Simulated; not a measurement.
# Al3Y3Ge2, RPBE: a self-consistent calculation at fixed positions

Program: an electronic-structure code (development build), plane waves with its own PAW datasets. The cell is a crystal's, with a point defect. It was generated, and needn't be a real material.

## Input

Lengths are in Å, energies in eV and positions fractional. Keys for the starting density, mixing and convergence are left out.

```yaml
crystal:
  lattice:
    - [3.215184, 5.949431, 0.025635]
    - [-3.293633, 5.994723, 0.275547]
    - [-0.149503, 0.104023, 4.013928]
  atoms:
    - { symbol: Al, position: [0.291452, 0.746949, 0.438443] }
    - { symbol: Al, position: [0.786313, 0.991904, 0.457833] }
    - { symbol: Al, position: [0.929604, 0.30118, 0.461916] }
    - { symbol: "Y", position: [0.555616, 0.439224, 0.000782] }
    - { symbol: "Y", position: [0.422065, 0.976676, 0.016554] }
    - { symbol: "Y", position: [0.02849, 0.565728, 0.96152] }
    - { symbol: Ge, position: [0.359422, 0.286324, 0.491553] }
    - { symbol: Ge, position: [0.695069, 0.675457, 0.455065] }
kpoints:
  mp_grid: { grid: [3, 3, 5], shift: [0.5, 0.0, 0.5] }
magnetization:
  spin_polarized: false
scf:
  occupations: { method: gaussian, width: 0.022 }
  lower_state_search: "off"
hamiltonian:
  pseudopotentials: { kind: paw }
  xc: rpbe
basis:
  ecutwfc: 420
```

## Result

- Free energy: -21789.2329 eV per cell, -2723.6541 eV per atom (its zero depends on the PAW datasets)
- Energy extrapolated to zero smearing: -21789.2323 eV per cell
- Valence electrons: 70
- k-points at the start of the run: 23
- Spin: not polarised

Electrons near each atom are the smooth valence density's integral over a sphere (radii in Å: Al 1.40, Y 1.40, Ge 1.40). The spheres may overlap, only waves up to 11 Å⁻¹ are summed, and the values aren't ionic charges.

| Atom | Electrons |
|---|---|
| Al 1 | 2.28 |
| Al 2 | 2.18 |
| Al 3 | 2.37 |
| Y 4 | 9.18 |
| Y 5 | 9.22 |
| Y 6 | 9.09 |
| Ge 7 | 13.31 |
| Ge 8 | 13.66 |

Long-wave Fourier components of the smooth valence density, as its integral over the cell times exp(-iG·r), in electrons:

| h k l | d, Å | Re | Im |
|---|---|---|---|
| 1 1 0 | 5.966 | -19.3 | 0.28 |
| 0 1 0 | 5.730 | -14.6 | 0.71 |
| 1 0 0 | 5.679 | -17.7 | 0.31 |
| 0 0 1 | 4.001 | -4.47 | -3.91 |
| 0 1 1 | 3.429 | 3.05 | 1.55 |
| 1 2 0 | 3.408 | 12.4 | -8.58 |
| 1 1 1 | 3.403 | 5.65 | 0.33 |
| 2 1 0 | 3.376 | 11.9 | 5.85 |
| 1 0 -1 | 3.337 | 1.88 | -6.74 |
| 1 1 -1 | 3.248 | 11.5 | -2.15 |
| 1 -1 0 | 3.247 | 11.4 | -11.5 |
| 1 0 1 | 3.209 | 6.44 | -0.25 |
| 0 1 -1 | 3.150 | 0.02 | 2.48 |
| 2 2 0 | 2.983 | 5.30 | 0.59 |

This state isn't known to be the ground state.
